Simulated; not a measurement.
# BaHo2NiO5, PBE: a self-consistent calculation at fixed positions

Program: an electronic-structure code (development build), plane waves with its own PAW datasets. The cell is disordered. It was generated, and needn't be a real material.

## Input

Lengths are in Å, energies in eV and positions fractional. Keys for the starting density, mixing and convergence are left out.

```yaml
crystal:
  lattice:
    - [4.278442, -0.17854, -0.828975]
    - [-0.716035, 5.39609, 0.002947]
    - [0.21014, -0.043587, 5.772047]
  atoms:
    - { symbol: Ba, position: [0.583272, 0.782368, 0.587134] }
    - { symbol: Ho, position: [0.838478, 0.321355, 0.880674] }
    - { symbol: Ho, position: [0.405458, 0.25533, 0.274172] }
    - { symbol: Ni, position: [0.178484, 0.937425, 0.890233] }
    - { symbol: O, position: [0.414873, 0.591591, 0.006184] }
    - { symbol: O, position: [0.911713, 0.979572, 0.135277] }
    - { symbol: O, position: [0.126266, 0.022081, 0.551537] }
    - { symbol: O, position: [0.533096, 0.872836, 0.132661] }
    - { symbol: O, position: [0.132432, 0.408352, 0.562355] }
kpoints:
  mp_grid: { grid: [4, 4, 3], shift: [0.5, 0.5, 0.5] }
magnetization:
  spin_polarized: false
scf:
  occupations: { method: fermi_dirac }
  lower_state_search: "off"
hamiltonian:
  pseudopotentials: { kind: paw }
  xc: pbe
basis:
  ecutwfc: 420
```

## Result

- Free energy: -37256.5686 eV per cell, -4139.6187 eV per atom (its zero depends on the PAW datasets)
- Energy extrapolated to zero smearing: -37255.8715 eV per cell
- Valence electrons: 100
- k-points at the start of the run: 24
- Spin: not polarised

Electrons near each atom are the smooth valence density's integral over a sphere (radii in Å: Ba 1.40, Ho 1.40, Ni 1.38, O 0.95). The spheres may overlap, only waves up to 11 Å⁻¹ are summed, and the values aren't ionic charges.

| Atom | Electrons |
|---|---|
| Ba 1 | 7.55 |
| Ho 2 | 19.01 |
| Ho 3 | 19.10 |
| Ni 4 | 17.95 |
| O 5 | 5.54 |
| O 6 | 5.57 |
| O 7 | 5.56 |
| O 8 | 5.58 |
| O 9 | 5.52 |

Long-wave Fourier components of the smooth valence density, as its integral over the cell times exp(-iG·r), in electrons:

| h k l | d, Å | Re | Im |
|---|---|---|---|
| 0 0 1 | 5.703 | 19.5 | 4.19 |
| 0 1 0 | 5.360 | 13.6 | -17.0 |
| 1 0 0 | 4.244 | -0.77 | -13.1 |
| 0 1 -1 | 3.984 | 13.3 | 1.67 |
| 0 1 1 | 3.832 | -2.08 | -0.12 |
| 1 0 -1 | 3.696 | 10.2 | -17.8 |
| 1 -1 0 | 3.650 | 3.44 | -8.58 |
| 1 -1 -1 | 3.240 | -9.60 | 12.5 |
| 1 0 1 | 3.173 | 0.10 | 26.4 |
| 1 1 0 | 3.078 | 10.5 | -14.0 |
| 1 -1 1 | 2.932 | -12.3 | -20.7 |
| 1 1 -1 | 2.878 | -5.21 | -28.5 |
| 0 0 2 | 2.851 | 2.22 | 13.1 |
| 0 2 0 | 2.680 | -2.52 | 24.7 |

This state isn't known to be the ground state.
